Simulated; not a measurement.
# Ag2Cd4As2Se8, a composed functional: a self-consistent calculation at fixed positions

Program: an electronic-structure code (development build), plane waves with its own PAW datasets. The cell is a slab in vacuum. It was generated, and needn't be a real material.

## Input

Lengths are in Å, energies in eV and positions fractional. Keys for the starting density, mixing and convergence are left out.

```yaml
crystal:
  lattice:
    - [6.683635, 0.0, 0.0]
    - [0.009659, 8.243689, 0.0]
    - [0.0, 0.0, 18.107312]
  atoms:
    - { symbol: Ag, position: [0.510219, 0.994446, 0.138091] }
    - { symbol: Ag, position: [0.034116, 0.507091, 0.25397] }
    - { symbol: Cd, position: [0.500944, 0.254777, 0.333798] }
    - { symbol: Cd, position: [0.026499, 0.272718, 0.079997] }
    - { symbol: Cd, position: [0.52439, 0.723025, 0.319315] }
    - { symbol: Cd, position: [0.999681, 0.77029, 0.076154] }
    - { symbol: As, position: [0.543886, 0.514147, 0.114047] }
    - { symbol: As, position: [0.013138, 0.037409, 0.267989] }
    - { symbol: Se, position: [0.386671, 0.262236, 0.07798] }
    - { symbol: Se, position: [0.894621, 0.257729, 0.303531] }
    - { symbol: Se, position: [0.416661, 0.719552, 0.053353] }
    - { symbol: Se, position: [0.882803, 0.786968, 0.33161] }
    - { symbol: Se, position: [0.347138, 0.006892, 0.247732] }
    - { symbol: Se, position: [0.855714, 0.494381, 0.121712] }
    - { symbol: Se, position: [0.415106, 0.499465, 0.25224] }
    - { symbol: Se, position: [0.904777, 0.984615, 0.127457] }
kpoints:
  mp_grid: { grid: [3, 3, 1], shift: [0.5, 0.0, 0.0] }
magnetization:
  spin_polarized: false
scf:
  occupations: { method: cold, width: 0.0227 }
  lower_state_search: "off"
hamiltonian:
  pseudopotentials: { kind: paw }
  xc: { exchange: { rpw86: 0.84, slater: 0.16 }, correlation: pbe }
basis:
  ecutwfc: 420
```

## Result

- Free energy: -101794.5482 eV per cell, -6362.1593 eV per atom (its zero depends on the PAW datasets)
- Energy extrapolated to zero smearing: -101794.5482 eV per cell
- Valence electrons: 276
- k-points at the start of the run: 5
- Spin: not polarised

Electrons near each atom are the smooth valence density's integral over a sphere (radii in Å: Ag 1.40, Cd 1.40, As 1.40, Se 1.40). The spheres may overlap, only waves up to 11 Å⁻¹ are summed, and the values aren't ionic charges.

| Atom | Electrons |
|---|---|
| Ag 1 | 18.20 |
| Ag 2 | 18.10 |
| Cd 3 | 18.67 |
| Cd 4 | 18.96 |
| Cd 5 | 18.85 |
| Cd 6 | 19.07 |
| As 7 | 14.59 |
| As 8 | 14.46 |
| Se 9 | 15.14 |
| Se 10 | 15.39 |
| Se 11 | 15.13 |
| Se 12 | 14.99 |
| Se 13 | 15.32 |
| Se 14 | 15.57 |
| Se 15 | 15.20 |
| Se 16 | 15.48 |

Long-wave Fourier components of the smooth valence density, as its integral over the cell times exp(-iG·r), in electrons:

| h k l | d, Å | Re | Im |
|---|---|---|---|
| 0 0 1 | 18.107 | 76.0 | -206 |
| 0 0 2 | 9.054 | -63.1 | -58.2 |
| 0 1 0 | 8.244 | -5.62 | -1.14 |
| 0 1 1 | 7.503 | -8.24 | 4.74 |
| 0 1 -1 | 7.503 | 0.85 | 0.43 |
| 1 0 0 | 6.684 | -1.26 | 2.14 |
| 1 0 1 | 6.270 | 13.4 | -7.89 |
| 1 0 -1 | 6.270 | 4.99 | -10.7 |
| 0 1 2 | 6.095 | -4.34 | 8.26 |
| 0 1 -2 | 6.095 | -1.65 | 8.17 |
| 0 0 3 | 6.036 | 37.9 | -31.2 |
| 1 0 2 | 5.377 | -4.57 | -14.5 |
| 1 0 -2 | 5.377 | 7.97 | 10.8 |
| 1 1 0 | 5.195 | -2.21 | -7.63 |

This state isn't known to be the ground state.
